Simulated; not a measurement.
# Na2O4Cu2, r2SCAN +U: a self-consistent calculation at fixed positions

Program: an electronic-structure code (development build), plane waves with its own PAW datasets. The cell matches entry 1529687 of the Crystallography Open Database, at 1.049 times its volume per atom.

## Input

Lengths are in Å, energies in eV and positions fractional. Keys for the starting density, mixing and convergence are left out.

```yaml
crystal:
  lattice:
    - [6.39944389, 1.39595518, -5.32872381]
    - [3.22704759, -1.39595518, 0.0]
    - [0.05465128, 1.39595518, 5.32872381]
  atoms:
    - { symbol: Na, position: [0.0, 0.5, 0.5] }
    - { symbol: Na, position: [0.5, 0.5, 0.0] }
    - { symbol: O, position: [0.27805, 0.3334, 0.05535] }
    - { symbol: O, position: [0.77805, 0.3334, 0.55535] }
    - { symbol: O, position: [0.22195, 0.6666, 0.44465] }
    - { symbol: O, position: [0.72195, 0.6666, 0.94465] }
    - { symbol: Cu, position: [0.0, 0.0, 0.0] }
    - { symbol: Cu, position: [0.5, 0.0, 0.5] }
kpoints:
  mp_grid: { grid: [4, 7, 4], shift: [0.5, 0.0, 0.0] }
magnetization:
  spin_polarized: true
scf:
  occupations: { method: fermi_dirac }
hamiltonian:
  pseudopotentials: { kind: paw }
  xc: r2scan
  hubbard:
    projectors: all-electron-ortho-atomic
    sites: [{ species: Cu, l: d, u_eff: 6.64 }]
basis:
  ecutwfc: 500
```

## Result

- Free energy: -18509.2287 eV per cell, -2313.6536 eV per atom (its zero depends on the PAW datasets)
- Energy extrapolated to zero smearing: -18509.2279 eV per cell
- Valence electrons: 80
- k-points at the start of the run: 56
- Spin: collinear, with every site's spin moment under 0.01 μB

Electrons near each atom are the smooth valence density's integral over a sphere (radii in Å: Na 1.40, O 0.95, Cu 1.40). The spheres may overlap, only waves up to 11 Å⁻¹ are summed, and the values aren't ionic charges.

| Atom | Electrons |
|---|---|
| Na 1 | 8.39 |
| Na 2 | 8.39 |
| O 3 | 5.63 |
| O 4 | 5.63 |
| O 5 | 5.63 |
| O 6 | 5.63 |
| Cu 7 | 19.52 |
| Cu 8 | 19.52 |

Long-wave Fourier components of the smooth valence density, as its integral over the cell times exp(-iG·r), in electrons:

| h k l | d, Å | Re | Im |
|---|---|---|---|
| 1 0 -1 | 5.329 | 22.2 | 0.00 |
| 2 1 0 | 3.227 | 30.3 | 0.00 |
| 1 1 1 | 2.773 | 32.1 | 0.00 |
| 3 1 -1 | 2.748 | 53.1 | 0.00 |
| 2 0 -2 | 2.664 | 24.3 | 0.00 |
| 0 1 0 | 2.494 | 6.27 | 0.00 |
| 1 0 1 | 2.494 | 6.27 | 0.00 |
| 1 1 -1 | 2.489 | 24.0 | 0.00 |
| 2 0 0 | 2.489 | 24.0 | 0.00 |
| 1 -1 -1 | 2.082 | 44.4 | 0.00 |
| 0 0 2 | 2.082 | 44.4 | 0.00 |
| 2 1 -2 | 2.074 | 14.8 | 0.00 |
| 3 0 -1 | 2.074 | 14.8 | 0.00 |
| 0 1 2 | 2.065 | 0.70 | 0.00 |

This state isn't known to be the ground state.
